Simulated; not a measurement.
# B2F, RPBE: a self-consistent calculation at fixed positions

Program: an electronic-structure code (development build), plane waves with its own PAW datasets. The cell is a known structure type with other elements put in, at an estimated volume, with no exact symmetry. It was generated, and needn't be a real material.

## Input

Lengths are in Å, energies in eV and positions fractional. Keys for the starting density, mixing and convergence are left out.

```yaml
crystal:
  lattice:
    - [1.42873052, 2.49070996, -0.01380466]
    - [-1.41395618, 2.48218077, -0.00372599]
    - [-0.01265913, -0.01271138, 3.55553715]
  atoms:
    - { symbol: B, position: [0.318731, 0.333596, 0.492337] }
    - { symbol: B, position: [0.64811, 0.697036, 0.472819] }
    - { symbol: F, position: [0.05769, 0.986356, 0.002857] }
kpoints:
  mp_grid: { grid: [7, 7, 5], shift: [0.5, 0.0, 0.0] }
magnetization:
  spin_polarized: false
scf:
  occupations: { method: fermi_dirac }
  lower_state_search: "off"
hamiltonian:
  pseudopotentials: { kind: paw }
  xc: rpbe
basis:
  ecutwfc: 420
```

## Result

- Free energy: -1120.1627 eV per cell, -373.3876 eV per atom (its zero depends on the PAW datasets)
- Energy extrapolated to zero smearing: -1120.1426 eV per cell
- Valence electrons: 13
- k-points at the start of the run: 123
- Spin: not polarised

Electrons near each atom are the smooth valence density's integral over a sphere (radii in Å: B 1.15, F 0.96). The spheres may overlap, only waves up to 11 Å⁻¹ are summed, and the values aren't ionic charges.

| Atom | Electrons |
|---|---|
| B 1 | 3.15 |
| B 2 | 3.15 |
| F 3 | 6.60 |

Long-wave Fourier components of the smooth valence density, as its integral over the cell times exp(-iG·r), in electrons:

| h k l | d, Å | Re | Im |
|---|---|---|---|
| 0 0 1 | 3.555 | 2.41 | -0.46 |
| 1 1 0 | 2.486 | 3.62 | -1.32 |
| 1 0 0 | 2.474 | 3.64 | -1.78 |
| 0 1 0 | 2.462 | 4.14 | 0.47 |
| 1 1 -1 | 2.044 | 4.61 | -1.11 |
| 1 0 -1 | 2.040 | 4.34 | -1.37 |
| 1 1 1 | 2.031 | 4.50 | -1.11 |
| 0 1 1 | 2.026 | 4.42 | 0.28 |
| 1 0 1 | 2.022 | 4.29 | -1.38 |
| 0 1 -1 | 2.021 | 4.35 | 0.34 |
| 0 0 2 | 1.778 | 4.58 | 0.09 |
| 1 1 -2 | 1.451 | 2.15 | -0.53 |
| 1 0 -2 | 1.450 | 2.15 | -0.77 |
| 0 1 2 | 1.443 | 2.31 | 0.10 |

This state isn't known to be the ground state.
